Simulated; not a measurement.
# AgHg2TiSc2Si2Sm2, PBE: a self-consistent calculation at fixed positions

Program: an electronic-structure code (development build), plane waves with its own PAW datasets. The cell is a stack of two films. It was generated, and needn't be a real material.

## Input

Lengths are in Å, energies in eV and positions fractional. Keys for the starting density, mixing and convergence are left out.

```yaml
crystal:
  lattice:
    - [4.064232, 0.051622, -0.005574]
    - [-0.051069, -4.050809, -0.029955]
    - [-0.01665, 0.090456, 12.31149]
  atoms:
    - { symbol: Ag, position: [0.644247, 0.146931, 0.236448] }
    - { symbol: Hg, position: [0.172461, 0.613686, 0.247513] }
    - { symbol: Hg, position: [0.658675, 0.564828, 0.089731] }
    - { symbol: Ti, position: [0.103962, 0.138094, 0.087878] }
    - { symbol: Sc, position: [0.033206, 0.72457, 0.638323] }
    - { symbol: Sc, position: [0.574658, 0.237957, 0.647148] }
    - { symbol: Si, position: [0.058511, 0.229635, 0.500742] }
    - { symbol: Si, position: [0.073351, 0.216032, 0.786005] }
    - { symbol: Sm, position: [0.554601, 0.760086, 0.85866] }
    - { symbol: Sm, position: [0.520586, 0.685602, 0.428472] }
kpoints:
  mp_grid: { grid: [5, 5, 2], shift: [0.0, 0.0, 0.5] }
magnetization:
  spin_polarized: false
scf:
  occupations: { method: fermi_dirac }
  lower_state_search: "off"
hamiltonian:
  pseudopotentials: { kind: paw }
  xc: pbe
basis:
  ecutwfc: 420
```

## Result

- Free energy: -59740.2993 eV per cell, -5974.0299 eV per atom (its zero depends on the PAW datasets)
- Energy extrapolated to zero smearing: -59739.4541 eV per cell
- Valence electrons: 133
- k-points at the start of the run: 25
- Spin: not polarised

Electrons near each atom are the smooth valence density's integral over a sphere (radii in Å: Ag 1.40, Hg 1.40, Ti 1.40, Sc 1.40, Si 1.40, Sm 1.40). The spheres may overlap, only waves up to 11 Å⁻¹ are summed, and the values aren't ionic charges.

| Atom | Electrons |
|---|---|
| Ag 1 | 18.36 |
| Hg 2 | 18.90 |
| Hg 3 | 18.96 |
| Ti 4 | 10.83 |
| Sc 5 | 9.89 |
| Sc 6 | 9.89 |
| Si 7 | 3.51 |
| Si 8 | 3.49 |
| Sm 9 | 13.74 |
| Sm 10 | 13.88 |

Long-wave Fourier components of the smooth valence density, as its integral over the cell times exp(-iG·r), in electrons:

| h k l | d, Å | Re | Im |
|---|---|---|---|
| 0 0 1 | 12.310 | 7.88 | -28.8 |
| 0 0 2 | 6.155 | -20.4 | -22.1 |
| 0 0 3 | 4.104 | -8.71 | 5.20 |
| 1 0 0 | 4.063 | -20.2 | 11.1 |
| 0 1 0 | 4.050 | -14.3 | 14.2 |
| 0 1 -1 | 3.864 | 2.37 | -11.5 |
| 1 0 -1 | 3.862 | 0.04 | 5.88 |
| 1 0 1 | 3.855 | -1.21 | 8.90 |
| 0 1 1 | 3.830 | -5.77 | 6.60 |
| 0 1 -2 | 3.406 | 14.2 | 1.52 |
| 1 0 -2 | 3.396 | -7.16 | 18.1 |
| 1 0 2 | 3.386 | 3.55 | -10.4 |
| 0 1 2 | 3.360 | -21.2 | 9.56 |
| 0 0 4 | 3.078 | -7.31 | -1.23 |

This state isn't known to be the ground state.
